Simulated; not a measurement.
# Ti2P2, r2SCAN: a self-consistent calculation at fixed positions

Program: an electronic-structure code (development build), plane waves with its own PAW datasets. The cell is a known structure type with other elements put in, at an estimated volume. It was generated, and needn't be a real material.

## Input

Lengths are in Å, energies in eV and positions fractional. Keys for the starting density, mixing and convergence are left out.

```yaml
crystal:
  lattice:
    - [5.11338598, 2.55669299, 2.55669299]
    - [2.55669299, 5.11338598, 2.55669299]
    - [2.55669299, 2.55669299, 5.11338598]
  atoms:
    - { symbol: Ti, position: [0.0, 0.0, 0.0], spin: 1.0 }
    - { symbol: Ti, position: [0.5, 0.5, 0.5], spin: 1.0 }
    - { symbol: P, position: [0.25, 0.25, 0.25] }
    - { symbol: P, position: [0.75, 0.75, 0.75] }
kpoints:
  mp_grid: { grid: [6, 6, 6], shift: [0.5, 0.5, 0.5] }
magnetization:
  spin_polarized: true
scf:
  occupations: { method: fermi_dirac }
hamiltonian:
  pseudopotentials: { kind: paw }
  xc: r2scan
basis:
  ecutwfc: 500
```

## Result

- Free energy: -6531.8775 eV per cell, -1632.9694 eV per atom (its zero depends on the PAW datasets)
- Energy extrapolated to zero smearing: -6531.8367 eV per cell
- Valence electrons: 34
- k-points at the start of the run: 28
- Spin: collinear, with every site's spin moment under 0.01 μB

Electrons near each atom are the smooth valence density's integral over a sphere (radii in Å: Ti 1.40, P 1.39). The spheres may overlap, only waves up to 11 Å⁻¹ are summed, and the values aren't ionic charges.

| Atom | Electrons |
|---|---|
| Ti 1 | 10.87 |
| Ti 2 | 10.87 |
| P 3 | 4.78 |
| P 4 | 4.78 |

Long-wave Fourier components of the smooth valence density, as the integral over the cell of the density times exp(-iG·r), in electrons:

| h k l | d, Å | Re | Im |
|---|---|---|---|
| 0 1 1 | 2.952 | 10.8 | 0.00 |
| 1 1 0 | 2.952 | 10.8 | 0.00 |
| 2 2 2 | 2.952 | 10.8 | 0.00 |
| 1 0 1 | 2.952 | 10.8 | 0.00 |
| 1 1 2 | 2.557 | 14.9 | 0.00 |
| 2 1 1 | 2.557 | 14.9 | 0.00 |
| 1 2 1 | 2.557 | 14.9 | 0.00 |
| 3 3 2 | 1.808 | 8.46 | 0.00 |
| 0 1 -1 | 1.808 | 8.45 | 0.00 |
| 1 0 -1 | 1.808 | 8.45 | 0.00 |
| 1 -1 0 | 1.808 | 8.45 | 0.00 |
| 2 3 3 | 1.808 | 8.46 | 0.00 |
| 3 2 3 | 1.808 | 8.46 | 0.00 |
| 3 2 1 | 1.542 | 6.81 | 0.00 |

This state isn't known to be the ground state.
